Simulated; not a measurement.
# OH, r2SCAN0: a self-consistent calculation at fixed positions

Program: an electronic-structure code (development build), plane waves with its own PAW datasets. The system is an isolated atom, molecule or cluster in a periodic box.

## Input

Lengths are in Å, energies in eV and positions fractional. Keys for the starting density, mixing and convergence are left out.

```yaml
crystal:
  lattice:
    - [8.245524, 0.0, 0.0]
    - [0.0, 9.244879, 0.0]
    - [0.0, 0.0, 8.826742]
  atoms:
    - { symbol: O, position: [0.501810649, 0.545997298, 0.471674336], spin: 1.0 }
    - { symbol: H, position: [0.498189351, 0.454002702, 0.528325664] }
kpoints:
  mp_grid: { grid: [1, 1, 1], shift: [0, 0, 0] }
magnetization:
  spin_polarized: true
scf:
  occupations: { method: gaussian, width: 0.0433 }
hamiltonian:
  pseudopotentials: { kind: paw }
  xc: r2scan0
basis:
  ecutwfc: 500
```

## Result

- Free energy: -581.2182 eV per cell, -290.6091 eV per atom (its zero depends on the PAW datasets)
- Valence electrons: 7
- k-points at the start of the run: 1
- Spin: collinear
- Total spin moment of the cell: about 1.0 μB

Electrons near each atom are the smooth valence density's integral over a sphere (radii in Å: O 0.95, H 0.66). The spheres may overlap, only waves up to 11 Å⁻¹ are summed, and the values aren't ionic charges. The spin moments are the program's own, from other spheres that don't overlap.

| Atom | Electrons | Spin moment, μB |
|---|---|---|
| O 1 | 5.50 | 0.34 |
| H 2 | 1.01 | -0.01 |

Long-wave Fourier components of the smooth valence density, as its integral over the cell times exp(-iG·r), in electrons:

| h k l | d, Å | Re | Im |
|---|---|---|---|
| 0 1 0 | 9.245 | -6.44 | 1.56 |
| 0 0 1 | 8.827 | -6.57 | -0.96 |
| 1 0 0 | 8.245 | -6.67 | 0.06 |
| 0 1 1 | 6.384 | 6.34 | -0.58 |
| 0 1 -1 | 6.384 | 5.75 | -2.35 |
| 1 1 0 | 6.154 | 6.10 | -1.54 |
| 1 -1 0 | 6.154 | 6.19 | 1.44 |
| 1 0 1 | 6.026 | 6.24 | 0.85 |
| 1 0 -1 | 6.026 | 6.29 | -0.98 |
| 1 1 1 | 5.048 | -6.00 | 0.60 |
| 1 1 -1 | 5.048 | -5.47 | 2.30 |
| 1 -1 1 | 5.048 | -5.51 | -2.19 |
| 1 -1 -1 | 5.048 | -6.12 | -0.50 |
| 0 2 0 | 4.622 | 5.00 | -2.64 |

This state isn't known to be the ground state.
